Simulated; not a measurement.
# K2Se4Nb2, r2SCAN: a self-consistent calculation at fixed positions

Program: an electronic-structure code (development build), plane waves with its own PAW datasets. The cell is strained, with displaced atoms. It was generated, and needn't be a real material.

## Input

Lengths are in Å, energies in eV and positions fractional. Keys for the starting density, mixing and convergence are left out.

```yaml
crystal:
  lattice:
    - [3.530673, 0.001566, 0.006985]
    - [-1.76398, 3.051365, -0.007121]
    - [0.034204, -0.020515, 17.280386]
  atoms:
    - { symbol: K, position: [0.020941, 0.031689, 0.998763] }
    - { symbol: K, position: [0.992861, 0.993186, 0.50208] }
    - { symbol: Se, position: [0.358828, 0.692715, 0.157382] }
    - { symbol: Se, position: [0.655719, 0.320436, 0.652483] }
    - { symbol: Se, position: [0.312203, 0.649121, 0.34604] }
    - { symbol: Se, position: [0.669942, 0.318481, 0.847216] }
    - { symbol: Nb, position: [0.018748, 0.000925, 0.252627] }
    - { symbol: Nb, position: [0.004957, 0.014546, 0.754852] }
kpoints:
  mp_grid: { grid: [6, 6, 1], shift: [0.0, 0.0, 0.0] }
magnetization:
  spin_polarized: false
scf:
  occupations: { method: cold, width: 0.0165 }
  lower_state_search: "off"
hamiltonian:
  pseudopotentials: { kind: paw }
  xc: r2scan
basis:
  ecutwfc: 500
```

## Result

- Free energy: -34133.6230 eV per cell, -4266.7029 eV per atom (its zero depends on the PAW datasets)
- Energy extrapolated to zero smearing: -34133.6230 eV per cell
- Valence electrons: 108
- k-points at the start of the run: 20
- Spin: not polarised

Electrons near each atom are the smooth valence density's integral over a sphere (radii in Å: K 1.40, Se 1.40, Nb 1.40). The spheres may overlap, only waves up to 11 Å⁻¹ are summed, and the values aren't ionic charges.

| Atom | Electrons |
|---|---|
| K 1 | 7.87 |
| K 2 | 7.88 |
| Se 3 | 15.23 |
| Se 4 | 15.16 |
| Se 5 | 15.26 |
| Se 6 | 15.28 |
| Nb 7 | 11.37 |
| Nb 8 | 11.29 |

Long-wave Fourier components of the smooth valence density, as its integral over the cell times exp(-iG·r), in electrons:

| h k l | d, Å | Re | Im |
|---|---|---|---|
| 0 0 1 | 17.280 | -0.13 | -0.17 |
| 0 0 2 | 8.640 | -29.3 | 1.24 |
| 0 0 3 | 5.760 | -0.65 | 2.08 |
| 0 0 4 | 4.320 | -8.18 | -1.11 |
| 0 0 5 | 3.456 | 1.92 | 0.18 |
| 1 0 0 | 3.057 | 1.24 | -1.41 |
| 1 -1 0 | 3.055 | 0.42 | 0.62 |
| 0 1 0 | 3.052 | 4.11 | -2.24 |
| 1 0 1 | 3.012 | -32.2 | 0.50 |
| 1 -1 1 | 3.011 | 29.1 | 0.10 |
| 1 0 -1 | 3.010 | 30.3 | 0.47 |
| 0 1 -1 | 3.007 | -30.9 | -1.69 |
| 1 -1 -1 | 3.006 | -29.5 | 1.11 |
| 0 1 1 | 3.004 | 34.2 | 0.41 |

This state isn't known to be the ground state.
